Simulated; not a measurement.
# Ba2Lu6, a composed functional: a self-consistent calculation at fixed positions

Program: an electronic-structure code (development build), plane waves with its own PAW datasets. The cell is a known structure type with other elements put in, at an estimated volume. It was generated, and needn't be a real material.

## Input

Lengths are in Å, energies in eV and positions fractional. Keys for the starting density, mixing and convergence are left out.

```yaml
crystal:
  lattice:
    - [7.221687, 0.0, 0.0]
    - [-3.610844, 6.25417, 0.0]
    - [0.0, 0.0, 5.464299]
  atoms:
    - { symbol: Ba, position: [0.3333, 0.6667, 0.25] }
    - { symbol: Ba, position: [0.6666, 0.3333, 0.75] }
    - { symbol: Lu, position: [0.71861, 0.85931, 0.75] }
    - { symbol: Lu, position: [0.8593, 0.71861, 0.25] }
    - { symbol: Lu, position: [0.14069, 0.8593, 0.75] }
    - { symbol: Lu, position: [0.28139, 0.14069, 0.25] }
    - { symbol: Lu, position: [0.1407, 0.28139, 0.75] }
    - { symbol: Lu, position: [0.85931, 0.1407, 0.25] }
kpoints:
  mp_grid: { grid: [3, 3, 4], shift: [0.0, 0.0, 0.0] }
magnetization:
  spin_polarized: false
scf:
  occupations: { method: tetrahedron }
  lower_state_search: "off"
hamiltonian:
  pseudopotentials: { kind: paw }
  xc: { exchange: r2scan, correlation: pbesol }
basis:
  ecutwfc: 500
```

## Result

- Free energy: -100477.1919 eV per cell, -12559.6490 eV per atom (its zero depends on the PAW datasets)
- Valence electrons: 170
- k-points at the start of the run: 12
- Spin: not polarised

Electrons near each atom are the smooth valence density's integral over a sphere (radii in Å: Ba 1.40, Lu 1.40). The spheres may overlap, only waves up to 11 Å⁻¹ are summed, and the values aren't ionic charges.

| Atom | Electrons |
|---|---|
| Ba 1 | 7.47 |
| Ba 2 | 7.47 |
| Lu 3 | 22.97 |
| Lu 4 | 22.97 |
| Lu 5 | 22.97 |
| Lu 6 | 22.97 |
| Lu 7 | 22.97 |
| Lu 8 | 22.97 |

Long-wave Fourier components of the smooth valence density, as its integral over the cell times exp(-iG·r), in electrons:

| h k l | d, Å | Re | Im |
|---|---|---|---|
| 0 1 0 | 6.254 | 40.9 | 0.00 |
| 1 0 0 | 6.254 | 40.9 | 0.00 |
| 1 -1 0 | 6.254 | 40.9 | 0.00 |
| 0 1 1 | 4.115 | -13.2 | 0.00 |
| 0 1 -1 | 4.115 | 13.2 | 0.00 |
| 1 0 1 | 4.115 | 13.2 | 0.00 |
| 1 0 -1 | 4.115 | -13.2 | 0.00 |
| 1 -1 1 | 4.115 | -13.2 | 0.00 |
| 1 -1 -1 | 4.115 | 13.2 | 0.00 |
| 1 1 0 | 3.611 | -19.6 | 0.00 |
| 1 -2 0 | 3.611 | -19.6 | 0.00 |
| 2 -1 0 | 3.611 | -19.6 | 0.01 |
| 0 2 0 | 3.127 | -49.7 | 0.00 |
| 2 0 0 | 3.127 | -49.7 | 0.00 |

This state isn't known to be the ground state.
